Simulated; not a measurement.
# NaCrSe2, HSE06: a self-consistent calculation at fixed positions

Program: an electronic-structure code (development build), plane waves with its own PAW datasets. The cell is strained, with displaced atoms. It was generated, and needn't be a real material.

## Input

Lengths are in Å, energies in eV and positions fractional. Keys for the starting density, mixing and convergence are left out.

```yaml
crystal:
  lattice:
    - [1.835446, 3.181398, -0.001639]
    - [-1.845248, 3.187057, -0.000775]
    - [0.001705, -2.125338, 6.631058]
  atoms:
    - { symbol: Na, position: [0.460333, 0.527032, 0.519671] }
    - { symbol: Cr, position: [0.025095, 0.005344, 0.010915] }
    - { symbol: Se, position: [0.291545, 0.285296, 0.805874] }
    - { symbol: Se, position: [0.711703, 0.745436, 0.193271] }
kpoints:
  mp_grid: { grid: [4, 3, 2], shift: [0, 0, 0] }
magnetization:
  spin_polarized: false
scf:
  occupations: { method: fermi_dirac }
hamiltonian:
  pseudopotentials: { kind: paw }
  xc: hse06
basis:
  ecutwfc: 420
```

## Result

The hybrid ran on the mesh above. Its free energy and density were then corrected to a 6×6×3 mesh, by adding the change that a PBE run showed between the two meshes.

- Free energy: -15805.2747 eV per cell, -3951.3187 eV per atom (its zero depends on the PAW datasets)
- Valence electrons: 55
- k-points at the start of the run: 14
- Spin: not polarised

Electrons near each atom are the smooth valence density's integral over a sphere (radii in Å: Na 1.40, Cr 1.40, Se 1.40). The spheres may overlap, only waves up to 11 Å⁻¹ are summed, and the values aren't ionic charges.

| Atom | Electrons |
|---|---|
| Na 1 | 8.30 |
| Cr 2 | 13.46 |
| Se 3 | 15.20 |
| Se 4 | 15.25 |

Long-wave Fourier components of the smooth valence density, as the integral over the cell of the density times exp(-iG·r), in electrons:

| h k l | d, Å | Re | Im |
|---|---|---|---|
| 0 0 1 | 6.630 | 14.6 | 0.19 |
| 0 0 2 | 3.315 | -1.16 | -3.16 |
| 0 1 0 | 3.151 | 0.12 | 1.10 |
| 1 1 -1 | 3.145 | 3.42 | -2.60 |
| 1 0 0 | 3.142 | -2.66 | -3.14 |
| 0 1 -1 | 3.038 | -5.32 | 2.17 |
| 1 1 0 | 3.032 | -4.50 | 0.93 |
| 1 0 -1 | 3.032 | -6.32 | 1.88 |
| 0 1 1 | 2.686 | 32.5 | -4.38 |
| 1 1 -2 | 2.683 | 33.6 | -0.57 |
| 1 0 1 | 2.680 | 31.2 | -1.27 |
| 0 1 -2 | 2.489 | -8.41 | 1.44 |
| 1 0 -2 | 2.486 | -5.52 | -2.97 |
| 1 1 1 | 2.485 | -10.8 | -0.52 |

This state isn't known to be the ground state. Spin polarisation was switched off, and a magnetic state may lie much lower.
